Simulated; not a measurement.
# Si4Fe2Yb4, r2SCAN: a self-consistent calculation at fixed positions

Program: an electronic-structure code (development build), plane waves with its own PAW datasets. The cell is a known structure type with other elements put in, then strained and with its atoms displaced. It was generated, and needn't be a real material.

## Input

Lengths are in Å, energies in eV and positions fractional. Keys for the starting density, mixing and convergence are left out.

```yaml
crystal:
  lattice:
    - [0.01405, 4.054153, 0.009564]
    - [5.382384, -2.009198, -0.025409]
    - [-0.419939, 2.005338, -8.636551]
  atoms:
    - { symbol: Si, position: [0.353759, 0.264015, 0.556027] }
    - { symbol: Si, position: [0.649, 0.733667, 0.446634] }
    - { symbol: Fe, position: [0.304113, 0.951031, 0.364953] }
    - { symbol: Fe, position: [0.71473, 0.069627, 0.627749] }
    - { symbol: Yb, position: [0.052252, 0.681632, 0.665519] }
    - { symbol: Yb, position: [0.01124, 0.330972, 0.311988] }
    - { symbol: Yb, position: [0.196794, 0.273496, 0.896764] }
    - { symbol: Yb, position: [0.825429, 0.740136, 0.109568] }
    - { symbol: Si, position: [0.493273, 0.871898, 0.881128] }
    - { symbol: Si, position: [0.48589, 0.105133, 0.118545] }
kpoints:
  mp_grid: { grid: [5, 4, 2], shift: [0.5, 0.0, 0.0] }
magnetization:
  spin_polarized: false
scf:
  occupations: { method: methfessel_paxton, width: 0.0874 }
  lower_state_search: standard
hamiltonian:
  pseudopotentials: { kind: paw }
  xc: r2scan
basis:
  ecutwfc: 500
```

## Result

- Free energy: -66755.4450 eV per cell, -6675.5445 eV per atom (its zero depends on the PAW datasets)
- Energy extrapolated to zero smearing: -66755.4459 eV per cell
- Valence electrons: 144
- k-points at the start of the run: 22
- Spin: not polarised

Electrons near each atom are the smooth valence density's integral over a sphere (radii in Å: Si 1.40, Fe 1.40, Yb 1.40). The spheres may overlap, only waves up to 11 Å⁻¹ are summed, and the values aren't ionic charges.

| Atom | Electrons |
|---|---|
| Si 1 | 3.59 |
| Si 2 | 3.56 |
| Fe 3 | 15.95 |
| Fe 4 | 15.91 |
| Yb 5 | 22.16 |
| Yb 6 | 22.12 |
| Yb 7 | 22.08 |
| Yb 8 | 22.13 |
| Si 9 | 3.54 |
| Si 10 | 3.67 |

Long-wave Fourier components of the smooth valence density, as its integral over the cell times exp(-iG·r), in electrons:

| h k l | d, Å | Re | Im |
|---|---|---|---|
| 0 0 1 | 8.643 | -6.74 | -2.55 |
| 0 1 0 | 5.384 | 7.20 | -0.49 |
| 0 1 -1 | 4.666 | -9.15 | -1.22 |
| 0 1 1 | 4.479 | -10.1 | -1.64 |
| 0 0 2 | 4.321 | -12.8 | -3.86 |
| 1 0 0 | 3.730 | 37.3 | -8.09 |
| 1 -1 1 | 3.707 | 40.1 | -4.01 |
| 1 0 1 | 3.698 | 7.31 | -1.10 |
| 1 -1 0 | 3.689 | -3.54 | 2.28 |
| 0 1 -2 | 3.447 | -39.3 | 2.35 |
| 0 1 2 | 3.298 | 52.1 | 0.86 |
| 1 0 -1 | 3.204 | -7.06 | 3.63 |
| 1 -1 2 | 3.181 | -1.14 | 1.85 |
| 1 -1 -1 | 3.147 | 38.3 | 3.16 |

This state isn't known to be the ground state.
